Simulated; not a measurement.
# Se4Cu2Al, PBE: a self-consistent calculation at fixed positions

Program: an electronic-structure code (development build), plane waves with its own PAW datasets. The cell is a crystal's, with a point defect. It was generated, and needn't be a real material.

## Input

Lengths are in Å, energies in eV and positions fractional. Keys for the starting density, mixing and convergence are left out.

```yaml
crystal:
  lattice:
    - [0.035087, 5.66922, -0.010465]
    - [5.813997, 0.035087, -0.075245]
    - [2.997697, 2.862327, -5.679381]
  atoms:
    - { symbol: Se, position: [0.398918, 0.424855, 0.707933] }
    - { symbol: Se, position: [0.633822, 0.14068, 0.244877] }
    - { symbol: Se, position: [0.847739, 0.836143, 0.764535] }
    - { symbol: Se, position: [0.131198, 0.566628, 0.218236] }
    - { symbol: Cu, position: [0.959004, 0.027899, 0.024415] }
    - { symbol: Cu, position: [0.748639, 0.255147, 0.513558] }
    - { symbol: Al, position: [0.469949, 0.469314, 0.983758] }
kpoints:
  mp_grid: { grid: [4, 4, 3], shift: [0.5, 0.5, 0.5] }
magnetization:
  spin_polarized: false
scf:
  occupations: { method: fermi_dirac }
  lower_state_search: "off"
hamiltonian:
  pseudopotentials: { kind: paw }
  xc: pbe
basis:
  ecutwfc: 420
```

## Result

- Free energy: -35664.7711 eV per cell, -5094.9673 eV per atom (its zero depends on the PAW datasets)
- Energy extrapolated to zero smearing: -35664.6564 eV per cell
- Valence electrons: 105
- k-points at the start of the run: 24
- Spin: not polarised

Electrons near each atom are the smooth valence density's integral over a sphere (radii in Å: Se 1.40, Cu 1.40, Al 1.40). The spheres may overlap, only waves up to 11 Å⁻¹ are summed, and the values aren't ionic charges.

| Atom | Electrons |
|---|---|
| Se 1 | 15.02 |
| Se 2 | 15.07 |
| Se 3 | 14.89 |
| Se 4 | 15.05 |
| Cu 5 | 18.32 |
| Cu 6 | 18.47 |
| Al 7 | 2.52 |

Long-wave Fourier components of the smooth valence density, as its integral over the cell times exp(-iG·r), in electrons:

| h k l | d, Å | Re | Im |
|---|---|---|---|
| 0 0 1 | 5.635 | 2.50 | -1.22 |
| 0 1 1 | 5.221 | 7.37 | 13.3 |
| 0 1 0 | 5.112 | 5.60 | -19.8 |
| 1 0 1 | 5.071 | 16.3 | -17.0 |
| 1 0 0 | 5.057 | 11.8 | 24.3 |
| 1 1 1 | 4.083 | 0.09 | 4.48 |
| 1 -1 0 | 4.034 | 0.41 | 11.8 |
| 1 1 2 | 3.339 | 40.3 | -49.0 |
| 1 -1 -1 | 3.304 | 20.8 | -33.7 |
| 1 1 0 | 3.274 | 29.2 | 44.1 |
| 1 -1 1 | 3.256 | 28.7 | 47.8 |
| 0 1 2 | 3.193 | 11.9 | -12.6 |
| 1 0 2 | 3.136 | 10.9 | 12.8 |
| 1 0 -1 | 3.127 | 20.9 | -5.22 |

This state isn't known to be the ground state.
